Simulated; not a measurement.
# Li4BSiBa2, PBE: a self-consistent calculation at fixed positions

Program: an electronic-structure code (development build), plane waves with its own PAW datasets. The cell is a crystal's, with a point defect. It was generated, and needn't be a real material.

## Input

Lengths are in Å, energies in eV and positions fractional. Keys for the starting density, mixing and convergence are left out.

```yaml
crystal:
  lattice:
    - [4.617591, 0.006393, -0.023212]
    - [0.009104, 6.643395, -0.114224]
    - [-0.030607, -0.105763, 6.090735]
  atoms:
    - { symbol: Li, position: [0.989397, 0.261499, 0.600571] }
    - { symbol: Li, position: [0.995382, 0.731556, 0.558498] }
    - { symbol: Li, position: [0.509534, 0.258086, 0.408681] }
    - { symbol: Li, position: [0.476937, 0.741392, 0.372289] }
    - { symbol: B, position: [0.986726, 0.493421, 0.288682] }
    - { symbol: Si, position: [0.541667, 0.98375, 0.699196] }
    - { symbol: Ba, position: [0.044917, 0.968944, 0.08152] }
    - { symbol: Ba, position: [0.528614, 0.490692, 0.910415] }
kpoints:
  mp_grid: { grid: [4, 3, 3], shift: [0.5, 0.5, 0.5] }
magnetization:
  spin_polarized: false
scf:
  occupations: { method: gaussian, width: 0.0849 }
  lower_state_search: "off"
hamiltonian:
  pseudopotentials: { kind: paw }
  xc: pbe
basis:
  ecutwfc: 420
```

## Result

- Free energy: -13508.2179 eV per cell, -1688.5272 eV per atom (its zero depends on the PAW datasets)
- Energy extrapolated to zero smearing: -13508.2066 eV per cell
- Valence electrons: 39
- k-points at the start of the run: 18
- Spin: not polarised

Electrons near each atom are the smooth valence density's integral over a sphere (radii in Å: Li 1.40, B 1.15, Si 1.40, Ba 1.40). The spheres may overlap, only waves up to 11 Å⁻¹ are summed, and the values aren't ionic charges.

| Atom | Electrons |
|---|---|
| Li 1 | 2.65 |
| Li 2 | 2.76 |
| Li 3 | 2.64 |
| Li 4 | 2.70 |
| B 5 | 2.22 |
| Si 6 | 3.09 |
| Ba 7 | 7.39 |
| Ba 8 | 7.38 |

Long-wave Fourier components of the smooth valence density, as its integral over the cell times exp(-iG·r), in electrons:

| h k l | d, Å | Re | Im |
|---|---|---|---|
| 0 1 0 | 6.640 | -0.37 | 1.26 |
| 0 0 1 | 6.088 | 2.61 | -0.06 |
| 1 0 0 | 4.617 | -0.20 | 0.32 |
| 0 1 -1 | 4.567 | -0.95 | 2.09 |
| 0 1 1 | 4.412 | 1.74 | -0.72 |
| 1 1 0 | 3.795 | 6.22 | -0.92 |
| 1 -1 0 | 3.787 | 4.63 | -2.79 |
| 1 0 -1 | 3.697 | 1.31 | 3.10 |
| 1 0 1 | 3.661 | -1.90 | -4.36 |
| 0 2 0 | 3.320 | 3.07 | 2.22 |
| 1 1 -1 | 3.262 | 7.51 | -1.12 |
| 1 -1 1 | 3.232 | 6.44 | -1.37 |
| 1 -1 -1 | 3.199 | 8.30 | -2.42 |
| 1 1 1 | 3.181 | 6.85 | -1.31 |

This state isn't known to be the ground state.
